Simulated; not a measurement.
# YSe, PBEsol: a self-consistent calculation at fixed positions

Program: an electronic-structure code (development build), plane waves with its own PAW datasets. The cell is a known structure type with other elements put in, at an estimated volume. It was generated, and needn't be a real material.

## Input

Lengths are in Å, energies in eV and positions fractional. Keys for the starting density, mixing and convergence are left out.

```yaml
crystal:
  lattice:
    - [3.759835, 0.0, 0.0]
    - [0.0, 3.759835, 0.0]
    - [0.0, 0.0, 3.759835]
  atoms:
    - { symbol: "Y", position: [0.5, 0.5, 0.5] }
    - { symbol: Se, position: [0.0, 0.0, 0.0] }
kpoints:
  mp_grid: { grid: [5, 5, 5], shift: [0.5, 0.5, 0.5] }
magnetization:
  spin_polarized: false
scf:
  occupations: { method: fermi_dirac, width: 0.0154 }
  lower_state_search: "off"
hamiltonian:
  pseudopotentials: { kind: paw }
  xc: pbesol
basis:
  ecutwfc: 420
```

## Result

- Free energy: -9222.0265 eV per cell, -4611.0132 eV per atom (its zero depends on the PAW datasets)
- Energy extrapolated to zero smearing: -9222.0244 eV per cell
- Valence electrons: 27
- k-points at the start of the run: 10
- Spin: not polarised

Electrons near each atom are the smooth valence density's integral over a sphere (radii in Å: Y 1.40, Se 1.40). The spheres may overlap, only waves up to 11 Å⁻¹ are summed, and the values aren't ionic charges.

| Atom | Electrons |
|---|---|
| Y 1 | 8.75 |
| Se 2 | 14.98 |

Long-wave Fourier components of the smooth valence density, as its integral over the cell times exp(-iG·r), in electrons:

| h k l | d, Å | Re | Im |
|---|---|---|---|
| 0 0 1 | 3.760 | 5.88 | 0.00 |
| 0 1 0 | 3.760 | 5.88 | 0.00 |
| 1 0 0 | 3.760 | 5.88 | 0.00 |
| 0 1 1 | 2.659 | 14.5 | 0.00 |
| 0 1 -1 | 2.659 | 14.5 | 0.00 |
| 1 0 1 | 2.659 | 14.5 | 0.00 |
| 1 0 -1 | 2.659 | 14.5 | 0.00 |
| 1 1 0 | 2.659 | 14.5 | 0.00 |
| 1 -1 0 | 2.659 | 14.5 | 0.00 |
| 1 1 1 | 2.171 | 5.03 | 0.00 |
| 1 1 -1 | 2.171 | 5.03 | 0.00 |
| 1 -1 1 | 2.171 | 5.03 | 0.00 |
| 1 -1 -1 | 2.171 | 5.03 | 0.00 |
| 0 0 2 | 1.880 | 9.80 | 0.00 |

This state isn't known to be the ground state.
